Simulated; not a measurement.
# Bi4La2Au2, a composed functional: a self-consistent calculation at fixed positions

Program: an electronic-structure code (development build), plane waves with its own PAW datasets. The cell is a known structure type with other elements put in, then strained and with its atoms displaced. It was generated, and needn't be a real material.

## Input

Lengths are in Å, energies in eV and positions fractional. Keys for the starting density, mixing and convergence are left out.

```yaml
crystal:
  lattice:
    - [4.566925, -0.001761, -0.005817]
    - [-0.001761, 4.559579, 0.013808]
    - [-0.012463, 0.029581, 9.720364]
  atoms:
    - { symbol: Bi, position: [0.266522, 0.24403, 0.822413] }
    - { symbol: Bi, position: [0.740143, 0.763632, 0.174785] }
    - { symbol: La, position: [0.76381, 0.796002, 0.758759] }
    - { symbol: La, position: [0.264067, 0.243957, 0.225114] }
    - { symbol: Bi, position: [0.739233, 0.298549, 0.497524] }
    - { symbol: Bi, position: [0.254895, 0.749251, 0.492508] }
    - { symbol: Au, position: [0.784569, 0.205248, 0.989058] }
    - { symbol: Au, position: [0.265778, 0.780482, 0.008141] }
kpoints:
  mp_grid: { grid: [4, 4, 2], shift: [0.5, 0.5, 0.0] }
magnetization:
  spin_polarized: false
scf:
  occupations: { method: fermi_dirac }
  lower_state_search: "off"
hamiltonian:
  pseudopotentials: { kind: paw }
  xc: { exchange: r2scan, correlation: pbesol }
basis:
  ecutwfc: 500
```

## Result

- Free energy: -88612.3867 eV per cell, -11076.5483 eV per atom (its zero depends on the PAW datasets)
- Energy extrapolated to zero smearing: -88612.3521 eV per cell
- Valence electrons: 120
- k-points at the start of the run: 16
- Spin: not polarised

Electrons near each atom are the smooth valence density's integral over a sphere (radii in Å: Bi 1.40, La 1.40, Au 1.40). The spheres may overlap, only waves up to 11 Å⁻¹ are summed, and the values aren't ionic charges.

| Atom | Electrons |
|---|---|
| Bi 1 | 13.09 |
| Bi 2 | 13.09 |
| La 3 | 8.28 |
| La 4 | 8.29 |
| Bi 5 | 12.95 |
| Bi 6 | 12.94 |
| Au 7 | 18.09 |
| Au 8 | 18.08 |

Long-wave Fourier components of the smooth valence density, as its integral over the cell times exp(-iG·r), in electrons:

| h k l | d, Å | Re | Im |
|---|---|---|---|
| 0 0 1 | 9.720 | 22.7 | -0.34 |
| 0 0 2 | 4.860 | 26.3 | 0.31 |
| 1 0 0 | 4.567 | -1.17 | -0.28 |
| 0 1 0 | 4.559 | 7.33 | 0.51 |
| 0 1 1 | 4.138 | 19.5 | 0.63 |
| 1 0 -1 | 4.138 | -2.53 | -1.72 |
| 1 0 1 | 4.129 | 6.32 | 0.27 |
| 0 1 -1 | 4.118 | 1.92 | -1.89 |
| 0 1 2 | 3.335 | 15.6 | 0.88 |
| 1 0 -2 | 3.332 | -8.08 | -0.58 |
| 1 0 2 | 3.324 | 11.0 | 0.10 |
| 0 1 -2 | 3.315 | -13.3 | 1.02 |
| 0 0 3 | 3.240 | -12.0 | -1.84 |
| 1 -1 0 | 3.228 | -14.4 | 2.40 |

This state isn't known to be the ground state.
